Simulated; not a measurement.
# Fe2PrGe2, BLYP: a self-consistent calculation at fixed positions

Program: an electronic-structure code (development build), plane waves with its own PAW datasets. The cell is strained, with displaced atoms. It was generated, and needn't be a real material.

## Input

Lengths are in Å, energies in eV and positions fractional. Keys for the starting density, mixing and convergence are left out.

```yaml
crystal:
  lattice:
    - [-0.04246, 4.074593, 0.030126]
    - [4.218514, -0.04246, 0.011564]
    - [2.072999, 1.976915, -5.325489]
  atoms:
    - { symbol: Fe, position: [0.731725, 0.194813, 0.507293] }
    - { symbol: Fe, position: [0.29631, 0.752534, 0.468269] }
    - { symbol: Pr, position: [0.928367, 0.050745, 0.989587] }
    - { symbol: Ge, position: [0.485323, 0.39622, 0.185599] }
    - { symbol: Ge, position: [0.635084, 0.662698, 0.718189] }
kpoints:
  mp_grid: { grid: [5, 5, 4], shift: [0.5, 0.0, 0.0] }
magnetization:
  spin_polarized: false
scf:
  occupations: { method: fermi_dirac }
  lower_state_search: "off"
hamiltonian:
  pseudopotentials: { kind: paw }
  xc: blyp
basis:
  ecutwfc: 420
```

## Result

- Free energy: -24540.0708 eV per cell, -4908.0142 eV per atom (its zero depends on the PAW datasets)
- Energy extrapolated to zero smearing: -24539.8014 eV per cell
- Valence electrons: 73
- k-points at the start of the run: 51
- Spin: not polarised

Electrons near each atom are the smooth valence density's integral over a sphere (radii in Å: Fe 1.40, Pr 1.40, Ge 1.40). The spheres may overlap, only waves up to 11 Å⁻¹ are summed, and the values aren't ionic charges.

| Atom | Electrons |
|---|---|
| Fe 1 | 15.81 |
| Fe 2 | 15.68 |
| Pr 3 | 10.52 |
| Ge 4 | 13.31 |
| Ge 5 | 13.48 |

Long-wave Fourier components of the smooth valence density, as the integral over the cell of the density times exp(-iG·r), in electrons:

| h k l | d, Å | Re | Im |
|---|---|---|---|
| 0 0 1 | 5.346 | -16.3 | -0.81 |
| 0 1 0 | 3.931 | -2.59 | 1.05 |
| 0 1 1 | 3.916 | -11.8 | -4.41 |
| 1 0 0 | 3.826 | -16.7 | 11.0 |
| 1 0 1 | 3.788 | -3.28 | 4.62 |
| 1 -1 0 | 2.961 | -0.54 | 6.14 |
| 1 1 1 | 2.901 | 1.88 | -7.19 |
| 0 1 -1 | 2.730 | 8.83 | -8.20 |
| 0 1 2 | 2.715 | 11.8 | 2.39 |
| 1 0 -1 | 2.702 | 16.3 | -3.44 |
| 0 0 2 | 2.673 | 10.3 | -6.46 |
| 1 0 2 | 2.663 | 18.5 | 5.81 |
| 1 -1 -1 | 2.597 | 30.0 | -7.75 |
| 1 -1 1 | 2.583 | 18.7 | -0.95 |

This state isn't known to be the ground state. Spin polarisation was switched off, and a magnetic state may lie much lower.
